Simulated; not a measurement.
# H2Br2, HSE06: a self-consistent calculation at fixed positions

Program: an electronic-structure code (development build), plane waves with its own PAW datasets. The cell matches entry 1538548 of the Crystallography Open Database, at 0.995 times its volume per atom.

## Input

Lengths are in Å, energies in eV and positions fractional. Keys for the starting density, mixing and convergence are left out.

```yaml
crystal:
  lattice:
    - [-2.71520574, 0.0, 3.05460646]
    - [0.0, -5.6041048, 0.0]
    - [2.71520574, 0.0, 3.05460646]
  atoms:
    - { symbol: H, position: [0.925, 0.821, 0.075] }
    - { symbol: H, position: [0.075, 0.321, 0.925] }
    - { symbol: Br, position: [0.75, 0.0, 0.25] }
    - { symbol: Br, position: [0.25, 0.5, 0.75] }
kpoints:
  mp_grid: { grid: [2, 1, 2], shift: [0, 0, 0] }
magnetization:
  spin_polarized: false
scf:
  occupations: { method: fermi_dirac }
hamiltonian:
  pseudopotentials: { kind: paw }
  xc: hse06
basis:
  ecutwfc: 420
```

## Result

The hybrid ran on the mesh above. Its free energy and density were then corrected to a 5×3×5 mesh, by adding the change that a PBE run showed between the two meshes.

- Free energy: -5602.8091 eV per cell, -1400.7023 eV per atom (its zero depends on the PAW datasets)
- Valence electrons: 16
- k-points at the start of the run: 3
- Spin: not polarised

Electrons near each atom are the smooth valence density's integral over a sphere (radii in Å: H 0.66, Br 1.40). The spheres may overlap, only waves up to 11 Å⁻¹ are summed, and the values aren't ionic charges.

| Atom | Electrons |
|---|---|
| H 1 | 0.74 |
| H 2 | 0.74 |
| Br 3 | 6.26 |
| Br 4 | 6.26 |

Long-wave Fourier components of the smooth valence density, as its integral over the cell times exp(-iG·r), in electrons:

| h k l | d, Å | Re | Im |
|---|---|---|---|
| 0 0 1 | 4.059 | 1.28 | 0.00 |
| 1 0 0 | 4.059 | 1.28 | 0.00 |
| 0 1 1 | 3.287 | 0.55 | -6.90 |
| 0 1 -1 | 3.287 | -0.55 | 6.90 |
| 1 1 0 | 3.287 | -0.55 | 6.90 |
| 1 -1 0 | 3.287 | 0.55 | 6.90 |
| 1 0 1 | 3.055 | 6.80 | 0.00 |
| 0 2 0 | 2.802 | 4.44 | 0.95 |
| 1 0 -1 | 2.715 | -4.11 | 0.00 |
| 1 1 -1 | 2.443 | -0.52 | 0.42 |
| 1 -1 -1 | 2.443 | 0.52 | 0.42 |
| 0 2 1 | 2.306 | -0.47 | 0.48 |
| 0 2 -1 | 2.306 | -0.47 | 0.48 |
| 1 2 0 | 2.306 | -0.47 | 0.48 |

This state isn't known to be the ground state.
